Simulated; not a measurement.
# Nb5C5, PBE: a self-consistent calculation at fixed positions

Program: an electronic-structure code (development build), plane waves with its own PAW datasets. The cell is a slab in vacuum. It was generated, and needn't be a real material.

## Input

Lengths are in Å, energies in eV and positions fractional. Keys for the starting density, mixing and convergence are left out.

```yaml
crystal:
  lattice:
    - [3.048275, 0.0, 0.0]
    - [1.46391, -2.704027, 0.0]
    - [0.0, 0.0, 24.810605]
  atoms:
    - { symbol: Nb, position: [0.185661, 0.299877, 0.078693] }
    - { symbol: Nb, position: [0.517774, 0.616552, 0.167342] }
    - { symbol: Nb, position: [0.904206, 0.923925, 0.270625] }
    - { symbol: Nb, position: [0.156206, 0.298426, 0.366131] }
    - { symbol: Nb, position: [0.510783, 0.62115, 0.463955] }
    - { symbol: C, position: [0.604175, 0.570392, 0.026831] }
    - { symbol: C, position: [0.925352, 0.895948, 0.127076] }
    - { symbol: C, position: [0.225349, 0.289242, 0.215414] }
    - { symbol: C, position: [0.545558, 0.622576, 0.318644] }
    - { symbol: C, position: [0.85093, 0.980328, 0.415055] }
kpoints:
  mp_grid: { grid: [7, 7, 1], shift: [0.0, 0.0, 0.0] }
magnetization:
  spin_polarized: false
scf:
  occupations: { method: fermi_dirac }
  lower_state_search: "off"
hamiltonian:
  pseudopotentials: { kind: paw }
  xc: pbe
basis:
  ecutwfc: 420
```

## Result

- Free energy: -24013.4674 eV per cell, -2401.3467 eV per atom (its zero depends on the PAW datasets)
- Energy extrapolated to zero smearing: -24013.3801 eV per cell
- Valence electrons: 85
- k-points at the start of the run: 25
- Spin: not polarised

Electrons near each atom are the smooth valence density's integral over a sphere (radii in Å: Nb 1.40, C 1.06). The spheres may overlap, only waves up to 11 Å⁻¹ are summed, and the values aren't ionic charges.

| Atom | Electrons |
|---|---|
| Nb 1 | 12.16 |
| Nb 2 | 12.54 |
| Nb 3 | 12.00 |
| Nb 4 | 12.22 |
| Nb 5 | 11.60 |
| C 6 | 3.53 |
| C 7 | 4.48 |
| C 8 | 4.13 |
| C 9 | 4.28 |
| C 10 | 4.19 |

Long-wave Fourier components of the smooth valence density, as its integral over the cell times exp(-iG·r), in electrons:

| h k l | d, Å | Re | Im |
|---|---|---|---|
| 0 0 1 | 24.811 | -2.58 | -55.4 |
| 0 0 2 | 12.405 | -2.29 | -0.53 |
| 0 0 3 | 8.270 | -3.84 | -19.0 |
| 0 0 4 | 6.203 | -5.03 | 0.55 |
| 0 0 5 | 4.962 | -4.89 | -7.10 |
| 0 0 6 | 4.135 | -0.91 | 3.92 |
| 0 0 7 | 3.544 | -1.61 | -6.39 |
| 0 0 8 | 3.101 | -1.31 | 1.43 |
| 0 0 9 | 2.757 | -7.45 | -6.91 |
| 0 1 0 | 2.704 | -7.16 | 1.29 |
| 0 1 1 | 2.688 | -0.33 | -1.25 |
| 0 1 -1 | 2.688 | -1.86 | -4.78 |
| 1 0 0 | 2.681 | -1.21 | -3.65 |
| 1 0 1 | 2.665 | -0.41 | -4.51 |

This state isn't known to be the ground state.
